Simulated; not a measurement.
# PtCs2Sb6, r2SCAN0: a self-consistent calculation at fixed positions

Program: an electronic-structure code (development build), plane waves with its own PAW datasets. The cell is a known structure type with other elements put in, at an estimated volume. It was generated, and needn't be a real material.

## Input

Lengths are in Å, energies in eV and positions fractional. Keys for the starting density, mixing and convergence are left out.

```yaml
crystal:
  lattice:
    - [0.0, 5.211785, 5.211785]
    - [5.211785, 0.0, 5.211785]
    - [5.211785, 5.211785, 0.0]
  atoms:
    - { symbol: Pt, position: [0.0, 0.0, 0.0] }
    - { symbol: Cs, position: [0.25, 0.25, 0.25] }
    - { symbol: Cs, position: [0.75, 0.75, 0.75] }
    - { symbol: Sb, position: [0.77, 0.23, 0.23] }
    - { symbol: Sb, position: [0.23, 0.77, 0.23] }
    - { symbol: Sb, position: [0.23, 0.77, 0.77] }
    - { symbol: Sb, position: [0.77, 0.23, 0.77] }
    - { symbol: Sb, position: [0.23, 0.23, 0.77] }
    - { symbol: Sb, position: [0.77, 0.77, 0.23] }
kpoints:
  mp_grid: { grid: [2, 2, 2], shift: [0, 0, 0] }
magnetization:
  spin_polarized: false
scf:
  occupations: { method: fermi_dirac }
hamiltonian:
  pseudopotentials: { kind: paw }
  xc: r2scan0
basis:
  ecutwfc: 500
```

## Result

The hybrid ran on the mesh above. Its free energy and density were then corrected to a 3×3×3 mesh, by adding the change that an r2SCAN run showed between the two meshes.

- Free energy: -62896.1140 eV per cell, -6988.4571 eV per atom (its zero depends on the PAW datasets)
- Valence electrons: 126
- k-points at the start of the run: 3
- Spin: not polarised

Electrons near each atom are the smooth valence density's integral over a sphere (radii in Å: Pt 1.40, Cs 1.40, Sb 1.40). The spheres may overlap, only waves up to 11 Å⁻¹ are summed, and the values aren't ionic charges.

| Atom | Electrons |
|---|---|
| Pt 1 | 18.14 |
| Cs 2 | 6.75 |
| Cs 3 | 6.75 |
| Sb 4 | 13.12 |
| Sb 5 | 13.12 |
| Sb 6 | 13.12 |
| Sb 7 | 13.12 |
| Sb 8 | 13.12 |
| Sb 9 | 13.12 |

Long-wave Fourier components of the smooth valence density, as its integral over the cell times exp(-iG·r), in electrons:

| h k l | d, Å | Re | Im |
|---|---|---|---|
| 0 0 1 | 6.018 | 25.3 | 0.00 |
| 0 1 0 | 6.018 | 25.3 | 0.00 |
| 1 0 0 | 6.018 | 25.3 | 0.00 |
| 1 1 1 | 6.018 | 25.3 | 0.00 |
| 0 1 1 | 5.212 | 28.2 | 0.00 |
| 1 0 1 | 5.212 | 28.2 | 0.00 |
| 1 1 0 | 5.212 | 28.2 | 0.00 |
| 0 1 -1 | 3.685 | 1.83 | 0.00 |
| 1 0 -1 | 3.685 | 1.83 | 0.00 |
| 1 1 2 | 3.685 | 1.83 | 0.00 |
| 1 2 1 | 3.685 | 1.83 | 0.00 |
| 1 -1 0 | 3.685 | 1.83 | 0.00 |
| 2 1 1 | 3.685 | 1.83 | 0.00 |
| 0 1 2 | 3.143 | 9.23 | 0.00 |

This state isn't known to be the ground state.
